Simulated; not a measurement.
# Al4Ag2Cr2, a composed functional +U: a self-consistent calculation at fixed positions

Program: an electronic-structure code (development build), plane waves with its own PAW datasets. The cell is a known structure type with other elements put in, then strained and with its atoms displaced. It was generated, and needn't be a real material.

## Input

Lengths are in Å, energies in eV and positions fractional. Keys for the starting density, mixing and convergence are left out.

```yaml
crystal:
  lattice:
    - [3.420949, -0.020501, -0.010606]
    - [-0.020703, 3.480872, 0.003644]
    - [-0.02776, 0.009445, 9.099963]
  atoms:
    - { symbol: Al, position: [0.271726, 0.253342, 0.169417] }
    - { symbol: Al, position: [0.716107, 0.792181, 0.822078] }
    - { symbol: Ag, position: [0.227963, 0.698004, 0.998596] }
    - { symbol: Ag, position: [0.727963, 0.234136, 0.019968] }
    - { symbol: Cr, position: [0.224096, 0.205928, 0.740868] }
    - { symbol: Cr, position: [0.760884, 0.754444, 0.252137] }
    - { symbol: Al, position: [0.271605, 0.7877, 0.486051] }
    - { symbol: Al, position: [0.759583, 0.245543, 0.502338] }
kpoints:
  mp_grid: { grid: [5, 5, 2], shift: [0.0, 0.5, 0.5] }
magnetization:
  spin_polarized: false
scf:
  occupations: { method: fermi_dirac, width: 0.0222 }
  lower_state_search: "off"
hamiltonian:
  pseudopotentials: { kind: paw }
  xc:
    exchange: { pbe: { weight: 1.0, kappa: 1.23, mu: 0.1425 } }
    correlation: pbesol
  hubbard:
    projectors: all-electron-ortho-atomic
    sites: [{ species: Ag, l: d, u_eff: 7.45 }]
basis:
  ecutwfc: 420
```

## Result

- Free energy: -23901.0090 eV per cell, -2987.6261 eV per atom (its zero depends on the PAW datasets)
- Energy extrapolated to zero smearing: -23901.0032 eV per cell
- Valence electrons: 78
- k-points at the start of the run: 25
- Spin: not polarised

Electrons near each atom are the smooth valence density's integral over a sphere (radii in Å: Al 1.40, Ag 1.40, Cr 1.40). The spheres may overlap, only waves up to 11 Å⁻¹ are summed, and the values aren't ionic charges.

| Atom | Electrons |
|---|---|
| Al 1 | 3.50 |
| Al 2 | 2.87 |
| Ag 3 | 19.20 |
| Ag 4 | 19.27 |
| Cr 5 | 13.45 |
| Cr 6 | 13.51 |
| Al 7 | 2.44 |
| Al 8 | 2.43 |

Eigenvalues of the Hubbard occupation matrices (for one spin):

- Ag 3 4d: 0.97 0.97 0.98 0.98 0.99
- Ag 4 4d: 0.97 0.97 0.98 0.98 0.99

Long-wave Fourier components of the smooth valence density, as its integral over the cell times exp(-iG·r), in electrons:

| h k l | d, Å | Re | Im |
|---|---|---|---|
| 0 0 1 | 9.100 | 32.3 | -2.25 |
| 0 0 2 | 4.550 | 8.95 | -4.53 |
| 0 1 0 | 3.481 | 0.58 | -0.33 |
| 1 0 0 | 3.421 | 1.97 | 0.09 |
| 0 1 1 | 3.253 | 13.2 | 2.30 |
| 0 1 -1 | 3.249 | -19.7 | -2.61 |
| 1 0 -1 | 3.208 | -20.1 | -0.88 |
| 1 0 1 | 3.196 | 19.7 | 1.39 |
| 0 0 3 | 3.033 | 24.4 | -4.46 |
| 0 1 2 | 2.767 | -10.3 | -1.14 |
| 0 1 -2 | 2.762 | -0.29 | -0.14 |
| 1 0 -2 | 2.742 | -3.31 | -0.81 |
| 1 0 2 | 2.726 | -0.53 | -0.29 |
| 1 -1 0 | 2.454 | -5.12 | 0.39 |

This state isn't known to be the ground state.
